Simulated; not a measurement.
# Cd2Tl4Hf2Se8, PBE: a self-consistent calculation at fixed positions

Program: an electronic-structure code (development build), plane waves with its own PAW datasets. The cell is a slab in vacuum. It was generated, and needn't be a real material.

## Input

Lengths are in Å, energies in eV and positions fractional. Keys for the starting density, mixing and convergence are left out.

```yaml
crystal:
  lattice:
    - [11.177063, 0.0, 0.0]
    - [-1.768089, 9.074799, 0.0]
    - [0.0, 0.0, 18.51296318]
  atoms:
    - { symbol: Cd, position: [0.687293, 0.033543, 0.40879614] }
    - { symbol: Cd, position: [0.783308, 0.274882, 0.60485688] }
    - { symbol: Tl, position: [0.704782, 0.543977, 0.42166294] }
    - { symbol: Tl, position: [0.387451, 0.679137, 0.51964744] }
    - { symbol: Tl, position: [0.775335, 0.799675, 0.59783482] }
    - { symbol: Tl, position: [0.052232, 0.623503, 0.47190211] }
    - { symbol: Hf, position: [0.386605, 0.194064, 0.52782187] }
    - { symbol: Hf, position: [0.045668, 0.115426, 0.46868401] }
    - { symbol: Se, position: [0.550462, 0.43065, 0.57517851] }
    - { symbol: Se, position: [0.246551, 0.93884, 0.50515348] }
    - { symbol: Se, position: [0.872427, 0.871824, 0.42886928] }
    - { symbol: Se, position: [0.220466, 0.365146, 0.5058375] }
    - { symbol: Se, position: [0.489013, 0.232668, 0.39514312] }
    - { symbol: Se, position: [0.559117, 0.001687, 0.56423581] }
    - { symbol: Se, position: [0.964695, 0.096635, 0.59238923] }
    - { symbol: Se, position: [0.891911, 0.298438, 0.45269003] }
kpoints:
  mp_grid: { grid: [2, 2, 1], shift: [0.0, 0.0, 0.0] }
magnetization:
  spin_polarized: false
scf:
  occupations: { method: fermi_dirac }
hamiltonian:
  pseudopotentials: { kind: paw }
  xc: pbe
basis:
  ecutwfc: 420
efield:
  axis: 3
  dipole_correction: true
```

## Result

- Free energy: -137486.4835 eV per cell, -8592.9052 eV per atom (its zero depends on the PAW datasets)
- Energy extrapolated to zero smearing: -137486.4020 eV per cell
- Valence electrons: 272
- k-points at the start of the run: 4
- Spin: not polarised

Electrons near each atom are the smooth valence density's integral over a sphere (radii in Å: Cd 1.40, Tl 1.40, Hf 1.40, Se 1.40). The spheres may overlap, only waves up to 11 Å⁻¹ are summed, and the values aren't ionic charges.

| Atom | Electrons |
|---|---|
| Cd 1 | 18.45 |
| Cd 2 | 18.46 |
| Tl 3 | 11.11 |
| Tl 4 | 11.13 |
| Tl 5 | 11.11 |
| Tl 6 | 11.10 |
| Hf 7 | 23.74 |
| Hf 8 | 23.80 |
| Se 9 | 14.87 |
| Se 10 | 14.97 |
| Se 11 | 14.93 |
| Se 12 | 15.00 |
| Se 13 | 14.83 |
| Se 14 | 14.82 |
| Se 15 | 15.03 |
| Se 16 | 14.96 |

Long-wave Fourier components of the smooth valence density, as its integral over the cell times exp(-iG·r), in electrons:

| h k l | d, Å | Re | Im |
|---|---|---|---|
| 0 0 1 | 18.513 | -245 | 3.53 |
| 1 0 0 | 10.971 | -1.23 | 28.0 |
| 1 0 1 | 9.438 | -0.61 | -19.8 |
| 1 0 -1 | 9.438 | -1.14 | -10.6 |
| 0 0 2 | 9.257 | 174 | -4.53 |
| 0 1 0 | 9.075 | 46.8 | -68.4 |
| 0 1 1 | 8.149 | -37.1 | 57.2 |
| 0 1 -1 | 8.149 | -45.8 | 63.5 |
| 1 -1 0 | 7.759 | 18.2 | -0.83 |
| 1 -1 1 | 7.156 | -22.4 | 0.28 |
| 1 -1 -1 | 7.156 | -13.1 | 1.19 |
| 1 0 2 | 7.075 | 2.28 | -3.03 |
| 1 0 -2 | 7.075 | 9.86 | -31.7 |
| 0 1 2 | 6.480 | 20.0 | -34.9 |

This state isn't known to be the ground state.
